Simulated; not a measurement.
# O2Te4Sb4, B3LYP: a self-consistent calculation at fixed positions

Program: an electronic-structure code (development build), plane waves with its own PAW datasets. The cell is a known structure type with other elements put in, at an estimated volume. It was generated, and needn't be a real material.

## Input

Lengths are in Å, energies in eV and positions fractional. Keys for the starting density, mixing and convergence are left out.

```yaml
crystal:
  lattice:
    - [5.544831, 4.817131, 0.0]
    - [5.544831, -4.817131, 0.0]
    - [0.831951, 0.0, -5.995587]
  atoms:
    - { symbol: O, position: [0.392, 0.392, 0.697] }
    - { symbol: O, position: [0.608, 0.608, 0.303] }
    - { symbol: Te, position: [0.854, 0.496, 0.801] }
    - { symbol: Te, position: [0.504, 0.146, 0.199] }
    - { symbol: Te, position: [0.146, 0.504, 0.199] }
    - { symbol: Te, position: [0.496, 0.854, 0.801] }
    - { symbol: Sb, position: [0.2964, 0.7036, 0.5] }
    - { symbol: Sb, position: [0.7036, 0.2964, 0.5] }
    - { symbol: Sb, position: [0.2167, 0.2167, 0.9857] }
    - { symbol: Sb, position: [0.7833, 0.7833, 0.0143] }
kpoints:
  mp_grid: { grid: [2, 2, 2], shift: [0, 0, 0] }
magnetization:
  spin_polarized: false
scf:
  occupations: { method: fermi_dirac }
hamiltonian:
  pseudopotentials: { kind: paw }
  xc: b3lyp
basis:
  ecutwfc: 420
```

## Result

The hybrid ran on the mesh above. Its free energy and density were then corrected to a 3×3×3 mesh, by adding the change that a BLYP run showed between the two meshes.

- Free energy: -55106.6035 eV per cell, -5510.6603 eV per atom (its zero depends on the PAW datasets)
- Valence electrons: 136
- k-points at the start of the run: 6
- Spin: not polarised

Electrons near each atom are the smooth valence density's integral over a sphere (radii in Å: O 0.95, Te 1.40, Sb 1.40). The spheres may overlap, only waves up to 11 Å⁻¹ are summed, and the values aren't ionic charges.

| Atom | Electrons |
|---|---|
| O 1 | 5.45 |
| O 2 | 5.45 |
| Te 3 | 14.25 |
| Te 4 | 14.25 |
| Te 5 | 14.25 |
| Te 6 | 14.25 |
| Sb 7 | 12.76 |
| Sb 8 | 12.76 |
| Sb 9 | 13.10 |
| Sb 10 | 13.10 |

Long-wave Fourier components of the smooth valence density, as its integral over the cell times exp(-iG·r), in electrons:

| h k l | d, Å | Re | Im |
|---|---|---|---|
| 0 1 0 | 7.243 | -22.5 | 0.00 |
| 1 0 0 | 7.243 | -22.5 | 0.00 |
| 0 0 1 | 5.996 | 13.7 | 0.00 |
| 1 1 0 | 5.492 | -27.1 | 0.00 |
| 0 1 1 | 4.839 | 1.19 | 0.00 |
| 1 0 1 | 4.839 | 1.19 | 0.00 |
| 1 -1 0 | 4.817 | -17.0 | 0.00 |
| 0 1 -1 | 4.426 | 20.3 | 0.00 |
| 1 0 -1 | 4.426 | 20.3 | 0.00 |
| 1 1 1 | 4.359 | -23.8 | 0.00 |
| 1 1 -1 | 3.798 | -74.2 | 0.00 |
| 1 -1 1 | 3.755 | 25.6 | 0.00 |
| 1 -1 -1 | 3.755 | 25.6 | 0.00 |
| 0 2 0 | 3.622 | -16.9 | 0.00 |

This state isn't known to be the ground state.
